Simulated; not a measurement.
# Li4Br2Zr, B3LYP: a self-consistent calculation at fixed positions

Program: an electronic-structure code (development build), plane waves with its own PAW datasets. The cell is a known structure type with other elements put in, then strained and with its atoms displaced. It was generated, and needn't be a real material.

## Input

Lengths are in Å, energies in eV and positions fractional. Keys for the starting density, mixing and convergence are left out.

```yaml
crystal:
  lattice:
    - [5.136472, 0.031717, 0.087086]
    - [-2.540768, 4.418512, -0.079822]
    - [-2.447285, 1.408487, 6.551003]
  atoms:
    - { symbol: Li, position: [0.778589, 0.214743, 0.36809] }
    - { symbol: Li, position: [0.210361, 0.825152, 0.650345] }
    - { symbol: Li, position: [0.923663, 0.034683, 0.782741] }
    - { symbol: Li, position: [0.03319, 0.898197, 0.203933] }
    - { symbol: Br, position: [0.629443, 0.296393, 0.902627] }
    - { symbol: Br, position: [0.316641, 0.581432, 0.055978] }
    - { symbol: Zr, position: [0.444629, 0.461024, 0.511596] }
kpoints:
  mp_grid: { grid: [3, 3, 2], shift: [0, 0, 0] }
magnetization:
  spin_polarized: false
scf:
  occupations: { method: gaussian, width: 0.1895 }
hamiltonian:
  pseudopotentials: { kind: paw }
  xc: b3lyp
basis:
  ecutwfc: 420
```

## Result

The hybrid ran on the mesh above. Its free energy and density were then corrected to a 4×4×3 mesh, by adding the change that a BLYP run showed between the two meshes.

- Free energy: -10605.7131 eV per cell, -1515.1019 eV per atom (its zero depends on the PAW datasets)
- Valence electrons: 38
- k-points at the start of the run: 10
- Spin: not polarised

Electrons near each atom are the smooth valence density's integral over a sphere (radii in Å: Li 1.40, Br 1.40, Zr 1.40). The spheres may overlap, only waves up to 11 Å⁻¹ are summed, and the values aren't ionic charges.

| Atom | Electrons |
|---|---|
| Li 1 | 2.60 |
| Li 2 | 2.65 |
| Li 3 | 2.45 |
| Li 4 | 2.38 |
| Br 5 | 6.19 |
| Br 6 | 6.13 |
| Zr 7 | 9.86 |

Long-wave Fourier components of the smooth valence density, as its integral over the cell times exp(-iG·r), in electrons:

| h k l | d, Å | Re | Im |
|---|---|---|---|
| 0 0 1 | 6.603 | -2.18 | 2.33 |
| 1 0 0 | 4.378 | -7.70 | -3.16 |
| 0 1 0 | 4.342 | -7.82 | -3.50 |
| 1 -1 -1 | 4.279 | -9.76 | 0.48 |
| 1 -1 0 | 4.093 | 4.50 | 0.53 |
| 1 0 -1 | 4.041 | 4.46 | 2.96 |
| 0 1 1 | 4.022 | 4.55 | 1.96 |
| 1 0 1 | 3.353 | 2.29 | -0.16 |
| 0 1 -1 | 3.331 | 1.09 | 0.17 |
| 0 0 2 | 3.302 | 6.58 | -0.17 |
| 1 -1 -2 | 3.237 | 1.68 | 5.55 |
| 1 -1 1 | 3.006 | -3.37 | 0.28 |
| 1 0 -2 | 2.933 | -2.07 | -2.58 |
| 0 1 2 | 2.930 | -3.54 | -1.05 |

This state isn't known to be the ground state.
